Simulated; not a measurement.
# HfLi2F6, a composed functional: a self-consistent calculation at fixed positions

Program: an electronic-structure code (development build), plane waves with its own PAW datasets. The cell matches entry 4331655 of the Crystallography Open Database, at 1.011 times its volume per atom.

## Input

Lengths are in Å, energies in eV and positions fractional. Keys for the starting density, mixing and convergence are left out.

```yaml
crystal:
  lattice:
    - [2.496822, 4.324619, 0.0]
    - [-2.496822, 4.324619, 0.0]
    - [0.0, 0.0, 4.662494]
  atoms:
    - { symbol: Hf, position: [0.0, 0.0, 0.0] }
    - { symbol: Li, position: [0.3333, 0.3334, 0.5] }
    - { symbol: Li, position: [0.6667, 0.6666, 0.5] }
    - { symbol: F, position: [0.0, 0.3278, 0.2554] }
    - { symbol: F, position: [0.6722, 0.0, 0.2554] }
    - { symbol: F, position: [0.3278, 0.6722, 0.2554] }
    - { symbol: F, position: [0.6722, 0.3278, 0.7446] }
    - { symbol: F, position: [0.3278, 0.0, 0.7446] }
    - { symbol: F, position: [0.0, 0.6722, 0.7446] }
kpoints:
  mp_grid: { grid: [4, 4, 4], shift: [0.0, 0.0, 0.0] }
magnetization:
  spin_polarized: false
scf:
  occupations: { method: methfessel_paxton, width: 0.0297 }
  lower_state_search: "off"
hamiltonian:
  pseudopotentials: { kind: paw }
  xc: { exchange: r2scan, correlation: pbe }
basis:
  ecutwfc: 500
```

## Result

- Free energy: -21015.8061 eV per cell, -2335.0896 eV per atom (its zero depends on the PAW datasets)
- Energy extrapolated to zero smearing: -21015.8061 eV per cell
- Valence electrons: 74
- k-points at the start of the run: 24
- Spin: not polarised

Electrons near each atom are the smooth valence density's integral over a sphere (radii in Å: Hf 1.40, Li 1.40, F 0.96). The spheres may overlap, only waves up to 11 Å⁻¹ are summed, and the values aren't ionic charges.

| Atom | Electrons |
|---|---|
| Hf 1 | 24.29 |
| Li 2 | 3.37 |
| Li 3 | 3.37 |
| F 4 | 6.80 |
| F 5 | 6.80 |
| F 6 | 6.80 |
| F 7 | 6.80 |
| F 8 | 6.80 |
| F 9 | 6.80 |

Long-wave Fourier components of the smooth valence density, as its integral over the cell times exp(-iG·r), in electrons:

| h k l | d, Å | Re | Im |
|---|---|---|---|
| 0 0 1 | 4.662 | 15.3 | 0.00 |
| 0 1 0 | 4.325 | 19.2 | 0.00 |
| 1 0 0 | 4.325 | 19.2 | 0.00 |
| 1 1 0 | 4.325 | 19.2 | 0.00 |
| 0 1 1 | 3.171 | 19.7 | 0.00 |
| 0 1 -1 | 3.171 | 19.7 | 0.00 |
| 1 0 1 | 3.171 | 19.7 | 0.00 |
| 1 0 -1 | 3.171 | 19.7 | 0.00 |
| 1 1 1 | 3.171 | 19.7 | 0.00 |
| 1 1 -1 | 3.171 | 19.7 | 0.00 |
| 1 -1 0 | 2.497 | 3.80 | 0.00 |
| 1 2 0 | 2.497 | 3.80 | 0.00 |
| 2 1 0 | 2.497 | 3.80 | 0.00 |
| 0 0 2 | 2.331 | -10.4 | 0.00 |

This state isn't known to be the ground state.
